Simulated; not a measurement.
# BaMgF6C2O, r2SCAN: a self-consistent calculation at fixed positions

Program: an electronic-structure code (development build), plane waves with its own PAW datasets. The cell is a crystal's, with a point defect. It was generated, and needn't be a real material.

## Input

Lengths are in Å, energies in eV and positions fractional. Keys for the starting density, mixing and convergence are left out.

```yaml
crystal:
  lattice:
    - [5.125977, 0.022471, -0.012357]
    - [-2.543528, 4.543093, 0.041161]
    - [-2.570285, 1.55193, 5.756231]
  atoms:
    - { symbol: Ba, position: [0.507962, 0.488412, 0.487378] }
    - { symbol: Mg, position: [0.023288, 0.009022, 0.002135] }
    - { symbol: F, position: [0.115453, 0.44849, 0.762621] }
    - { symbol: F, position: [0.574554, 0.890707, 0.776556] }
    - { symbol: F, position: [0.097875, 0.866628, 0.790291] }
    - { symbol: F, position: [0.436783, 0.110908, 0.228191] }
    - { symbol: F, position: [0.893049, 0.564785, 0.231607] }
    - { symbol: F, position: [0.858442, 0.105224, 0.213387] }
    - { symbol: C, position: [0.296599, 0.777929, 0.793765] }
    - { symbol: C, position: [0.758033, 0.264713, 0.225594] }
    - { symbol: O, position: [0.403407, 0.431426, 0.054607] }
kpoints:
  mp_grid: { grid: [4, 4, 3], shift: [0.5, 0.5, 0.5] }
magnetization:
  spin_polarized: false
scf:
  occupations: { method: fermi_dirac }
  lower_state_search: "off"
hamiltonian:
  pseudopotentials: { kind: paw }
  xc: r2scan
basis:
  ecutwfc: 500
```

## Result

- Free energy: -13801.9812 eV per cell, -1254.7256 eV per atom (its zero depends on the PAW datasets)
- Energy extrapolated to zero smearing: -13801.9315 eV per cell
- Valence electrons: 76
- k-points at the start of the run: 24
- Spin: not polarised

Electrons near each atom are the smooth valence density's integral over a sphere (radii in Å: Ba 1.40, Mg 1.40, F 0.96, C 1.06, O 0.95). The spheres may overlap, only waves up to 11 Å⁻¹ are summed, and the values aren't ionic charges.

| Atom | Electrons |
|---|---|
| Ba 1 | 7.34 |
| Mg 2 | 9.41 |
| F 3 | 6.82 |
| F 4 | 6.98 |
| F 5 | 6.96 |
| F 6 | 6.94 |
| F 7 | 6.89 |
| F 8 | 7.09 |
| C 9 | 5.38 |
| C 10 | 5.74 |
| O 11 | 5.68 |

Long-wave Fourier components of the smooth valence density, as its integral over the cell times exp(-iG·r), in electrons:

| h k l | d, Å | Re | Im |
|---|---|---|---|
| 0 0 1 | 5.738 | 14.6 | -2.74 |
| 0 1 0 | 4.386 | 4.61 | -2.04 |
| 1 0 0 | 4.342 | 4.55 | -2.49 |
| 1 -1 -1 | 4.321 | 15.3 | 2.30 |
| 0 1 1 | 4.051 | -6.42 | 0.39 |
| 1 0 -1 | 3.971 | -4.98 | -6.09 |
| 1 -1 0 | 3.934 | 2.24 | 0.03 |
| 1 -1 -2 | 3.112 | 26.4 | 1.78 |
| 1 0 1 | 3.110 | 21.0 | -1.70 |
| 0 1 -1 | 3.104 | 23.8 | -2.46 |
| 0 0 2 | 2.869 | -19.3 | -1.96 |
| 0 1 2 | 2.767 | -10.8 | -0.07 |
| 1 0 -2 | 2.726 | -6.55 | -5.28 |
| 1 -1 1 | 2.708 | -1.61 | -0.62 |

This state isn't known to be the ground state.
